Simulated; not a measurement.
# Ir2O4, a composed functional: a self-consistent calculation at fixed positions

Program: an electronic-structure code (development build), plane waves with its own PAW datasets. The cell is strained, with displaced atoms. It was generated, and needn't be a real material.

## Input

Lengths are in Å, energies in eV and positions fractional. Keys for the starting density, mixing and convergence are left out.

```yaml
crystal:
  lattice:
    - [4.46688, 0.007278, -0.051542]
    - [0.007278, 4.491265, -0.091277]
    - [-0.036137, -0.063996, 3.188235]
  atoms:
    - { symbol: Ir, position: [0.018321, 0.016091, 0.997134] }
    - { symbol: Ir, position: [0.544728, 0.495481, 0.46343] }
    - { symbol: O, position: [0.313157, 0.341657, 0.045486] }
    - { symbol: O, position: [0.215518, 0.800642, 0.467915] }
    - { symbol: O, position: [0.694239, 0.701345, 0.973026] }
    - { symbol: O, position: [0.822461, 0.200918, 0.532403] }
kpoints:
  mp_grid: { grid: [3, 3, 4], shift: [0, 0, 0] }
magnetization:
  spin_polarized: false
scf:
  occupations: { method: fermi_dirac, width: 0.0976 }
hamiltonian:
  pseudopotentials: { kind: paw }
  xc: { exchange: pbesol, correlation: pbesol, exx: { coeff: 0.083 } }
basis:
  ecutwfc: 420
```

## Result

The hybrid ran on the mesh above. Its free energy and density were then corrected to a 4×4×6 mesh, by adding the change that a PBEsol run showed between the two meshes.

- Free energy: -25861.5444 eV per cell, -4310.2574 eV per atom (its zero depends on the PAW datasets)
- Valence electrons: 58
- k-points at the start of the run: 19
- Spin: not polarised

Electrons near each atom are the smooth valence density's integral over a sphere (radii in Å: Ir 1.40, O 0.95). The spheres may overlap, only waves up to 11 Å⁻¹ are summed, and the values aren't ionic charges.

| Atom | Electrons |
|---|---|
| Ir 1 | 16.43 |
| Ir 2 | 17.03 |
| O 3 | 5.83 |
| O 4 | 5.70 |
| O 5 | 5.77 |
| O 6 | 5.85 |

Long-wave Fourier components of the smooth valence density, as its integral over the cell times exp(-iG·r), in electrons:

| h k l | d, Å | Re | Im |
|---|---|---|---|
| 0 1 0 | 4.489 | -1.22 | -1.03 |
| 1 0 0 | 4.466 | 0.06 | 1.73 |
| 0 0 1 | 3.186 | 0.25 | -2.67 |
| 1 1 0 | 3.170 | 22.7 | -4.90 |
| 1 -1 0 | 3.162 | 21.7 | -1.46 |
| 0 1 -1 | 2.649 | 11.3 | -2.59 |
| 1 0 -1 | 2.622 | 13.6 | -5.15 |
| 1 0 1 | 2.566 | 8.17 | -0.40 |
| 0 1 1 | 2.550 | 10.5 | 2.32 |
| 1 1 -1 | 2.299 | -12.0 | 3.05 |
| 1 -1 1 | 2.258 | 11.3 | 0.46 |
| 0 2 0 | 2.244 | 3.98 | 0.21 |
| 2 0 0 | 2.233 | 2.34 | -3.73 |
| 1 -1 -1 | 2.231 | 13.5 | 3.77 |

This state isn't known to be the ground state.
